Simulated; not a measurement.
# S2KCrSe, ωPBEh: a self-consistent calculation at fixed positions

Program: an electronic-structure code (development build), plane waves with its own PAW datasets. The cell is a crystal's, with a point defect. It was generated, and needn't be a real material.

## Input

Lengths are in Å, energies in eV and positions fractional. Keys for the starting density, mixing and convergence are left out.

```yaml
crystal:
  lattice:
    - [4.059256, -0.062862, -0.066018]
    - [-2.084068, 3.442372, 0.042137]
    - [-0.09241, -2.25341, 7.945313]
  atoms:
    - { symbol: S, position: [0.253574, 0.500754, 0.822197] }
    - { symbol: S, position: [0.739837, 0.435688, 0.174298] }
    - { symbol: K, position: [0.493771, 0.986291, 0.488996] }
    - { symbol: Cr, position: [0.985965, 0.964047, 0.975508], spin: 3.0 }
    - { symbol: Se, position: [0.509313, 0.871107, 0.138342] }
kpoints:
  mp_grid: { grid: [3, 3, 1], shift: [0, 0, 0] }
magnetization:
  spin_polarized: true
scf:
  occupations: { method: fermi_dirac }
hamiltonian:
  pseudopotentials: { kind: paw }
  xc: wpbeh
basis:
  ecutwfc: 420
```

## Result

The hybrid ran on the mesh above. Its free energy and density were then corrected to a 5×6×3 mesh, by adding the change that a PBE run showed between the two meshes.

- Free energy: -12192.0051 eV per cell, -2438.4010 eV per atom (its zero depends on the PAW datasets)
- Valence electrons: 51
- k-points at the start of the run: 5
- Spin: collinear
- Total spin moment of the cell: about 3.1 μB

Electrons near each atom are the smooth valence density's integral over a sphere (radii in Å: S 1.32, K 1.40, Cr 1.40, Se 1.40). The spheres may overlap, only waves up to 11 Å⁻¹ are summed, and the values aren't ionic charges. The spin moments are the program's own, from other spheres that don't overlap.

| Atom | Electrons | Spin moment, μB |
|---|---|---|
| S 1 | 5.33 | -0.20 |
| S 2 | 5.98 | -0.11 |
| K 3 | 7.86 | -0.02 |
| Cr 4 | 13.25 | 3.33 |
| Se 5 | 15.92 | -0.16 |

Long-wave Fourier components of the smooth valence density, as its integral over the cell times exp(-iG·r), in electrons:

| h k l | d, Å | Re | Im |
|---|---|---|---|
| 0 0 1 | 7.948 | 19.4 | -9.81 |
| 0 0 2 | 3.974 | 9.59 | -8.27 |
| 1 -1 0 | 3.512 | -4.28 | 8.19 |
| 1 0 0 | 3.392 | -7.48 | 1.41 |
| 0 1 -1 | 3.373 | 1.54 | 11.9 |
| 1 -1 1 | 3.361 | 11.6 | 12.8 |
| 1 0 -1 | 3.327 | 1.83 | -9.21 |
| 0 1 0 | 3.282 | 17.1 | 9.85 |
| 1 -1 -1 | 3.082 | 7.68 | -4.20 |
| 0 1 -2 | 2.954 | 9.19 | 5.72 |
| 1 0 1 | 2.947 | 12.1 | 11.6 |
| 1 0 -2 | 2.823 | 1.69 | -11.8 |
| 1 -1 2 | 2.799 | 10.0 | 6.84 |
| 0 1 1 | 2.780 | 11.3 | 1.37 |

This state isn't known to be the ground state. A hybrid can settle in a wrong state on a partly filled d or f shell, so these values are doubtful.
